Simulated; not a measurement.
# TmPd, PBE: a self-consistent calculation at fixed positions

Program: an electronic-structure code (development build), plane waves with its own PAW datasets. The cell is a known structure type with other elements put in, at an estimated volume. It was generated, and needn't be a real material.

## Input

Lengths are in Å, energies in eV and positions fractional. Keys for the starting density, mixing and convergence are left out.

```yaml
crystal:
  lattice:
    - [3.378972, 0.0, 0.0]
    - [0.0, 3.378972, 0.0]
    - [0.0, 0.0, 3.378972]
  atoms:
    - { symbol: Tm, position: [0.5, 0.5, 0.5] }
    - { symbol: Pd, position: [0.0, 0.0, 0.0] }
kpoints:
  mp_grid: { grid: [5, 5, 5], shift: [0.0, 0.0, 0.0] }
magnetization:
  spin_polarized: false
scf:
  occupations: { method: fermi_dirac }
  lower_state_search: "off"
hamiltonian:
  pseudopotentials: { kind: paw }
  xc: pbe
basis:
  ecutwfc: 420
```

## Result

- Free energy: -19885.7184 eV per cell, -9942.8592 eV per atom (its zero depends on the PAW datasets)
- Energy extrapolated to zero smearing: -19885.5311 eV per cell
- Valence electrons: 41
- k-points at the start of the run: 10
- Spin: not polarised

Electrons near each atom are the smooth valence density's integral over a sphere (radii in Å: Tm 1.40, Pd 1.40). The spheres may overlap, only waves up to 11 Å⁻¹ are summed, and the values aren't ionic charges.

| Atom | Electrons |
|---|---|
| Tm 1 | 21.00 |
| Pd 2 | 17.39 |

Long-wave Fourier components of the smooth valence density, as its integral over the cell times exp(-iG·r), in electrons:

| h k l | d, Å | Re | Im |
|---|---|---|---|
| 0 0 1 | 3.379 | -4.10 | 0.00 |
| 0 1 0 | 3.379 | -4.10 | 0.00 |
| 1 0 0 | 3.379 | -4.10 | 0.00 |
| 0 1 1 | 2.389 | 22.9 | 0.00 |
| 0 1 -1 | 2.389 | 22.9 | 0.00 |
| 1 0 1 | 2.389 | 22.9 | 0.00 |
| 1 0 -1 | 2.389 | 22.9 | 0.00 |
| 1 1 0 | 2.389 | 22.9 | 0.00 |
| 1 -1 0 | 2.389 | 22.9 | 0.00 |
| 1 1 1 | 1.951 | -4.33 | 0.00 |
| 1 1 -1 | 1.951 | -4.33 | 0.00 |
| 1 -1 1 | 1.951 | -4.33 | 0.00 |
| 1 -1 -1 | 1.951 | -4.33 | 0.00 |
| 0 0 2 | 1.690 | 15.1 | 0.00 |

This state isn't known to be the ground state.
